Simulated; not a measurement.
# Au2Ag2, r2SCAN: a self-consistent calculation at fixed positions

Program: an electronic-structure code (development build), plane waves with its own PAW datasets. The cell is a known structure type with other elements put in, at an estimated volume, with no exact symmetry. It was generated, and needn't be a real material.

## Input

Lengths are in Å, energies in eV and positions fractional. Keys for the starting density, mixing and convergence are left out.

```yaml
crystal:
  lattice:
    - [2.95499993, 0.00109275, -0.00408751]
    - [0.00141846, 3.74783749, 0.0230543]
    - [-0.00900739, 0.03913491, 6.36394632]
  atoms:
    - { symbol: Au, position: [0.489939, 0.510891, 0.774657] }
    - { symbol: Ag, position: [0.507392, 0.001248, 0.539173] }
    - { symbol: Ag, position: [0.991809, 0.504604, 0.468012] }
    - { symbol: Au, position: [0.994928, 0.001025, 0.219575] }
kpoints:
  mp_grid: { grid: [6, 5, 3], shift: [0.5, 0.5, 0.0] }
magnetization:
  spin_polarized: false
scf:
  occupations: { method: fermi_dirac }
  lower_state_search: "off"
hamiltonian:
  pseudopotentials: { kind: paw }
  xc: r2scan
basis:
  ecutwfc: 500
```

## Result

- Free energy: -41528.9466 eV per cell, -10382.2367 eV per atom (its zero depends on the PAW datasets)
- Energy extrapolated to zero smearing: -41528.9231 eV per cell
- Valence electrons: 76
- k-points at the start of the run: 45
- Spin: not polarised

Electrons near each atom are the smooth valence density's integral over a sphere (radii in Å: Au 1.40, Ag 1.40). The spheres may overlap, only waves up to 11 Å⁻¹ are summed, and the values aren't ionic charges.

| Atom | Electrons |
|---|---|
| Au 1 | 18.22 |
| Ag 2 | 19.12 |
| Ag 3 | 19.11 |
| Au 4 | 18.10 |

Long-wave Fourier components of the smooth valence density, as its integral over the cell times exp(-iG·r), in electrons:

| h k l | d, Å | Re | Im |
|---|---|---|---|
| 0 0 1 | 6.364 | -27.6 | 0.86 |
| 0 1 0 | 3.748 | 0.04 | 1.16 |
| 0 1 1 | 3.247 | -0.24 | -18.9 |
| 0 1 -1 | 3.212 | 1.39 | 18.4 |
| 0 0 2 | 3.182 | 0.43 | -1.92 |
| 1 0 0 | 2.955 | 0.01 | 0.86 |
| 1 0 -1 | 2.683 | -0.71 | 24.7 |
| 1 0 1 | 2.677 | 1.24 | -26.9 |
| 0 1 2 | 2.440 | -0.57 | -15.7 |
| 0 1 -2 | 2.411 | 0.17 | 14.8 |
| 1 1 0 | 2.321 | -2.32 | 0.50 |
| 1 -1 0 | 2.320 | -2.37 | 1.09 |
| 1 -1 -1 | 2.186 | 22.0 | 1.04 |
| 1 1 1 | 2.185 | 21.1 | -0.61 |

This state isn't known to be the ground state.
